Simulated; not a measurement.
# YSe, r2SCAN: a self-consistent calculation at fixed positions

Program: an electronic-structure code (development build), plane waves with its own PAW datasets. The cell is a known structure type with other elements put in, at an estimated volume, with no exact symmetry. It was generated, and needn't be a real material.

## Input

Lengths are in Å, energies in eV and positions fractional. Keys for the starting density, mixing and convergence are left out.

```yaml
crystal:
  lattice:
    - [0.01170271, 2.87270872, 2.83982274]
    - [2.88180096, -0.01053374, 2.86205919]
    - [2.87022902, 2.88337323, 0.0010382]
  atoms:
    - { symbol: "Y", position: [0.45096, 0.558297, 0.466872] }
    - { symbol: Se, position: [0.97663, 0.999743, 0.020885] }
kpoints:
  mp_grid: { grid: [6, 5, 5], shift: [0.0, 0.0, 0.5] }
magnetization:
  spin_polarized: false
scf:
  occupations: { method: fermi_dirac, width: 0.0834 }
  lower_state_search: "off"
hamiltonian:
  pseudopotentials: { kind: paw }
  xc: r2scan
basis:
  ecutwfc: 500
```

## Result

- Free energy: -9341.6746 eV per cell, -4670.8373 eV per atom (its zero depends on the PAW datasets)
- Energy extrapolated to zero smearing: -9341.6607 eV per cell
- Valence electrons: 27
- k-points at the start of the run: 76
- Spin: not polarised

Electrons near each atom are the smooth valence density's integral over a sphere (radii in Å: Y 1.40, Se 1.40). The spheres may overlap, only waves up to 11 Å⁻¹ are summed, and the values aren't ionic charges.

| Atom | Electrons |
|---|---|
| Y 1 | 8.93 |
| Se 2 | 15.31 |

Long-wave Fourier components of the smooth valence density, as its integral over the cell times exp(-iG·r), in electrons:

| h k l | d, Å | Re | Im |
|---|---|---|---|
| 0 1 0 | 3.329 | 6.20 | 2.15 |
| 1 1 1 | 3.312 | 5.87 | -0.68 |
| 0 0 1 | 3.311 | 5.82 | -2.76 |
| 1 0 0 | 3.294 | 5.96 | -0.07 |
| 1 0 1 | 2.883 | 15.0 | 2.65 |
| 0 1 1 | 2.870 | 15.4 | -2.15 |
| 1 1 0 | 2.850 | 15.3 | 1.27 |
| 0 1 -1 | 2.034 | 10.3 | -0.52 |
| 1 1 2 | 2.034 | 10.6 | 0.11 |
| 1 -1 0 | 2.034 | 10.1 | 2.95 |
| 1 2 1 | 2.031 | 10.8 | -0.47 |
| 2 1 1 | 2.020 | 10.3 | 2.54 |
| 1 0 -1 | 2.014 | 10.4 | 2.44 |
| 1 -1 1 | 1.741 | 5.31 | -1.50 |

This state isn't known to be the ground state.
